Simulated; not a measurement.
# Ag2O4Cu2, r2SCAN +U: a self-consistent calculation at fixed positions

Program: an electronic-structure code (development build), plane waves with its own PAW datasets. The cell is a known structure type with other elements put in, at an estimated volume. It was generated, and needn't be a real material.

## Input

Lengths are in Å, energies in eV and positions fractional. Keys for the starting density, mixing and convergence are left out.

```yaml
crystal:
  lattice:
    - [6.1914698, 0.0, 0.0]
    - [-1.54786745, 2.68098723, 0.0]
    - [-1.54786745, 0.89365905, 6.31214688]
  atoms:
    - { symbol: Ag, position: [0.0, 0.0, 0.0] }
    - { symbol: Ag, position: [0.5, 0.0, 0.0] }
    - { symbol: O, position: [0.0556, 0.8888, 0.3336] }
    - { symbol: O, position: [0.5556, 0.8888, 0.3336] }
    - { symbol: O, position: [0.4444, 0.1112, 0.6664] }
    - { symbol: O, position: [0.9444, 0.1112, 0.6664] }
    - { symbol: Cu, position: [0.25, 0.5, 0.5] }
    - { symbol: Cu, position: [0.75, 0.5, 0.5] }
kpoints:
  mp_grid: { grid: [4, 7, 3], shift: [0.0, 0.5, 0.0] }
magnetization:
  spin_polarized: true
scf:
  occupations: { method: fermi_dirac, width: 0.1465 }
hamiltonian:
  pseudopotentials: { kind: paw }
  xc: r2scan
  hubbard:
    projectors: all-electron-ortho-atomic
    sites: [{ species: Cu, l: d, u: 7.58, j: 0.89 }]
basis:
  ecutwfc: 500
```

## Result

- Free energy: -30734.4639 eV per cell, -3841.8080 eV per atom (its zero depends on the PAW datasets)
- Energy extrapolated to zero smearing: -30734.4086 eV per cell
- Valence electrons: 100
- k-points at the start of the run: 43
- Spin: collinear
- Total spin moment of the cell: about 3.8 μB

Electrons near each atom are the smooth valence density's integral over a sphere (radii in Å: Ag 1.40, O 0.95, Cu 1.40). The spheres may overlap, only waves up to 11 Å⁻¹ are summed, and the values aren't ionic charges. The spin moments are the program's own, from other spheres that don't overlap.

| Atom | Electrons | Spin moment, μB |
|---|---|---|
| Ag 1 | 18.05 | 0.06 |
| Ag 2 | 18.05 | 0.06 |
| O 3 | 5.60 | 0.48 |
| O 4 | 5.60 | 0.48 |
| O 5 | 5.60 | 0.48 |
| O 6 | 5.60 | 0.48 |
| Cu 7 | 18.73 | 0.87 |
| Cu 8 | 18.73 | 0.87 |

Long-wave Fourier components of the smooth valence density, as the integral over the cell of the density times exp(-iG·r), in electrons:

| h k l | d, Å | Re | Im |
|---|---|---|---|
| 0 0 1 | 6.312 | -12.4 | 0.00 |
| 0 0 2 | 3.156 | 46.4 | 0.00 |
| 0 1 0 | 2.655 | 8.11 | 0.00 |
| 2 -1 -1 | 2.655 | 8.13 | 0.00 |
| 2 0 0 | 2.655 | 8.13 | 0.00 |
| 0 1 1 | 2.580 | 51.8 | 0.00 |
| 2 -1 0 | 2.580 | 51.7 | 0.00 |
| 2 0 -1 | 2.580 | 51.7 | 0.00 |
| 0 1 -1 | 2.333 | 32.0 | 0.00 |
| 2 -1 -2 | 2.333 | 32.0 | 0.00 |
| 2 0 1 | 2.333 | 32.0 | 0.00 |
| 0 1 2 | 2.188 | -17.9 | 0.00 |
| 2 -1 1 | 2.188 | -17.9 | 0.00 |
| 2 0 -2 | 2.188 | -17.9 | 0.00 |

This state isn't known to be the ground state.
